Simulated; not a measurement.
# Ca4Sb4Cd4, PBE: a self-consistent calculation at fixed positions

Program: an electronic-structure code (development build), plane waves with its own PAW datasets. The cell is a known structure type with other elements put in, then strained and with its atoms displaced. It was generated, and needn't be a real material.

## Input

Lengths are in Å, energies in eV and positions fractional. Keys for the starting density, mixing and convergence are left out.

```yaml
crystal:
  lattice:
    - [7.950305, 0.16786, -0.267528]
    - [0.099958, 4.694946, 0.01324]
    - [-0.291303, 0.024209, 8.903591]
  atoms:
    - { symbol: Ca, position: [0.024388, 0.266646, 0.699013] }
    - { symbol: Ca, position: [0.497174, 0.743129, 0.199331] }
    - { symbol: Ca, position: [0.513511, 0.231411, 0.804284] }
    - { symbol: Ca, position: [0.984948, 0.74063, 0.303778] }
    - { symbol: Sb, position: [0.263912, 0.258882, 0.393589] }
    - { symbol: Sb, position: [0.245176, 0.769426, 0.891937] }
    - { symbol: Sb, position: [0.757528, 0.22881, 0.106181] }
    - { symbol: Sb, position: [0.753392, 0.711768, 0.616625] }
    - { symbol: Cd, position: [0.127263, 0.258068, 0.069508] }
    - { symbol: Cd, position: [0.368405, 0.756286, 0.55768] }
    - { symbol: Cd, position: [0.639279, 0.277206, 0.439288] }
    - { symbol: Cd, position: [0.845189, 0.735349, 0.936824] }
kpoints:
  mp_grid: { grid: [3, 4, 2], shift: [0.0, 0.5, 0.0] }
magnetization:
  spin_polarized: false
scf:
  occupations: { method: fermi_dirac }
  lower_state_search: "off"
hamiltonian:
  pseudopotentials: { kind: paw }
  xc: pbe
basis:
  ecutwfc: 420
```

## Result

- Free energy: -66228.9973 eV per cell, -5519.0831 eV per atom (its zero depends on the PAW datasets)
- Energy extrapolated to zero smearing: -66228.9072 eV per cell
- Valence electrons: 180
- k-points at the start of the run: 12
- Spin: not polarised

Electrons near each atom are the smooth valence density's integral over a sphere (radii in Å: Ca 1.40, Sb 1.40, Cd 1.40). The spheres may overlap, only waves up to 11 Å⁻¹ are summed, and the values aren't ionic charges.

| Atom | Electrons |
|---|---|
| Ca 1 | 8.41 |
| Ca 2 | 8.40 |
| Ca 3 | 8.39 |
| Ca 4 | 8.39 |
| Sb 5 | 13.17 |
| Sb 6 | 13.14 |
| Sb 7 | 13.18 |
| Sb 8 | 13.19 |
| Cd 9 | 18.76 |
| Cd 10 | 18.78 |
| Cd 11 | 18.79 |
| Cd 12 | 18.78 |

Long-wave Fourier components of the smooth valence density, as its integral over the cell times exp(-iG·r), in electrons:

| h k l | d, Å | Re | Im |
|---|---|---|---|
| 0 0 1 | 8.889 | -0.12 | -0.21 |
| 1 0 0 | 7.932 | -1.04 | 2.75 |
| 1 0 -1 | 6.124 | 34.1 | 3.04 |
| 1 0 1 | 5.732 | 32.3 | 1.85 |
| 0 1 0 | 4.692 | -5.73 | -0.05 |
| 0 0 2 | 4.444 | 32.2 | -0.15 |
| 0 1 1 | 4.162 | -21.0 | 0.57 |
| 0 1 -1 | 4.136 | 31.1 | -0.05 |
| 1 1 0 | 4.116 | -3.19 | -6.80 |
| 1 0 -2 | 3.992 | -9.07 | 4.14 |
| 2 0 0 | 3.966 | -26.8 | 0.13 |
| 1 -1 0 | 3.965 | -0.11 | -3.00 |
| 1 1 -1 | 3.775 | -15.1 | 4.12 |
| 1 0 2 | 3.772 | 4.68 | -2.48 |

This state isn't known to be the ground state.
